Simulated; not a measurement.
# AsSc, LDA: a self-consistent calculation at fixed positions

Program: an electronic-structure code (development build), plane waves with its own PAW datasets. The cell is a known structure type with other elements put in, at an estimated volume. It was generated, and needn't be a real material.

## Input

Lengths are in Å, energies in eV and positions fractional. Keys for the starting density, mixing and convergence are left out.

```yaml
crystal:
  lattice:
    - [0.0, 2.816683, 2.816683]
    - [2.816683, 0.0, 2.816683]
    - [2.816683, 2.816683, 0.0]
  atoms:
    - { symbol: As, position: [0.5, 0.5, 0.5] }
    - { symbol: Sc, position: [0.0, 0.0, 0.0] }
kpoints:
  mp_grid: { grid: [6, 6, 6], shift: [0.0, 0.0, 0.0] }
magnetization:
  spin_polarized: false
scf:
  occupations: { method: fermi_dirac, width: 0.0243 }
  lower_state_search: "off"
hamiltonian:
  pseudopotentials: { kind: paw }
  xc: lda
basis:
  ecutwfc: 420
```

## Result

- Free energy: -6865.3648 eV per cell, -3432.6824 eV per atom (its zero depends on the PAW datasets)
- Energy extrapolated to zero smearing: -6865.3645 eV per cell
- Valence electrons: 26
- k-points at the start of the run: 16
- Spin: not polarised

Electrons near each atom are the smooth valence density's integral over a sphere (radii in Å: As 1.40, Sc 1.40). The spheres may overlap, only waves up to 11 Å⁻¹ are summed, and the values aren't ionic charges.

| Atom | Electrons |
|---|---|
| As 1 | 14.16 |
| Sc 2 | 9.45 |

Long-wave Fourier components of the smooth valence density, as its integral over the cell times exp(-iG·r), in electrons:

| h k l | d, Å | Re | Im |
|---|---|---|---|
| 0 0 1 | 3.252 | -3.96 | 0.00 |
| 0 1 0 | 3.252 | -3.96 | 0.00 |
| 1 0 0 | 3.252 | -3.96 | 0.00 |
| 1 1 1 | 3.252 | -3.96 | 0.00 |
| 0 1 1 | 2.817 | 15.6 | 0.00 |
| 1 0 1 | 2.817 | 15.6 | 0.00 |
| 1 1 0 | 2.817 | 15.6 | 0.00 |
| 1 2 1 | 1.992 | 11.1 | 0.00 |
| 2 1 1 | 1.992 | 11.1 | 0.00 |
| 0 1 -1 | 1.992 | 11.1 | 0.00 |
| 1 0 -1 | 1.992 | 11.1 | 0.00 |
| 1 1 2 | 1.992 | 11.1 | 0.00 |
| 1 -1 0 | 1.992 | 11.1 | 0.00 |
| 1 2 2 | 1.698 | -2.77 | 0.00 |

This state isn't known to be the ground state.
